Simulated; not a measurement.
# Na2Co2Cl6, PBE: a self-consistent calculation at fixed positions

Program: an electronic-structure code (development build), plane waves with its own PAW datasets. The cell is a known structure type with other elements put in, then strained and with its atoms displaced. It was generated, and needn't be a real material.

## Input

Lengths are in Å, energies in eV and positions fractional. Keys for the starting density, mixing and convergence are left out.

```yaml
crystal:
  lattice:
    - [6.739046, 0.059209, -0.130318]
    - [-3.318246, 5.98049, 0.304009]
    - [-0.10914, 0.230979, 5.842016]
  atoms:
    - { symbol: Na, position: [0.325755, 0.665621, 0.718648] }
    - { symbol: Na, position: [0.692123, 0.357063, 0.253921] }
    - { symbol: Co, position: [0.992999, 0.983623, 0.014721] }
    - { symbol: Co, position: [0.998617, 0.010764, 0.506823] }
    - { symbol: Cl, position: [0.143982, 0.827432, 0.238471] }
    - { symbol: Cl, position: [0.27792, 0.143003, 0.734158] }
    - { symbol: Cl, position: [0.140917, 0.313718, 0.259285] }
    - { symbol: Cl, position: [0.865313, 0.147842, 0.761902] }
    - { symbol: Cl, position: [0.695582, 0.839675, 0.248481] }
    - { symbol: Cl, position: [0.830863, 0.678725, 0.752868] }
kpoints:
  mp_grid: { grid: [3, 3, 3], shift: [0.5, 0.5, 0.5] }
magnetization:
  spin_polarized: false
scf:
  occupations: { method: fermi_dirac }
  lower_state_search: "off"
hamiltonian:
  pseudopotentials: { kind: paw }
  xc: pbe
basis:
  ecutwfc: 420
```

## Result

- Free energy: -19710.2348 eV per cell, -1971.0235 eV per atom (its zero depends on the PAW datasets)
- Energy extrapolated to zero smearing: -19710.0869 eV per cell
- Valence electrons: 94
- k-points at the start of the run: 14
- Spin: not polarised

Electrons near each atom are the smooth valence density's integral over a sphere (radii in Å: Na 1.40, Co 1.39, Cl 1.28). The spheres may overlap, only waves up to 11 Å⁻¹ are summed, and the values aren't ionic charges.

| Atom | Electrons |
|---|---|
| Na 1 | 8.05 |
| Na 2 | 8.06 |
| Co 3 | 16.99 |
| Co 4 | 16.94 |
| Cl 5 | 6.30 |
| Cl 6 | 6.33 |
| Cl 7 | 6.26 |
| Cl 8 | 6.34 |
| Cl 9 | 6.28 |
| Cl 10 | 6.23 |

Long-wave Fourier components of the smooth valence density, as its integral over the cell times exp(-iG·r), in electrons:

| h k l | d, Å | Re | Im |
|---|---|---|---|
| 0 1 0 | 5.995 | 30.2 | 1.98 |
| 1 0 0 | 5.921 | 35.7 | 1.30 |
| 0 0 1 | 5.825 | -1.69 | -0.96 |
| 1 -1 0 | 5.823 | 32.6 | 1.13 |
| 0 1 1 | 4.355 | -3.37 | 3.27 |
| 1 -1 -1 | 4.276 | 5.99 | -3.85 |
| 1 0 1 | 4.163 | 8.10 | 1.31 |
| 1 0 -1 | 4.142 | -5.98 | 3.57 |
| 0 1 -1 | 4.021 | 5.47 | 1.04 |
| 1 -1 1 | 3.977 | -5.69 | -1.95 |
| 1 1 0 | 3.467 | 32.3 | -2.22 |
| 1 -2 0 | 3.408 | 32.0 | 1.90 |
| 2 -1 0 | 3.367 | 33.2 | 1.79 |
| 1 -2 -1 | 3.061 | -1.25 | -3.56 |

This state isn't known to be the ground state.
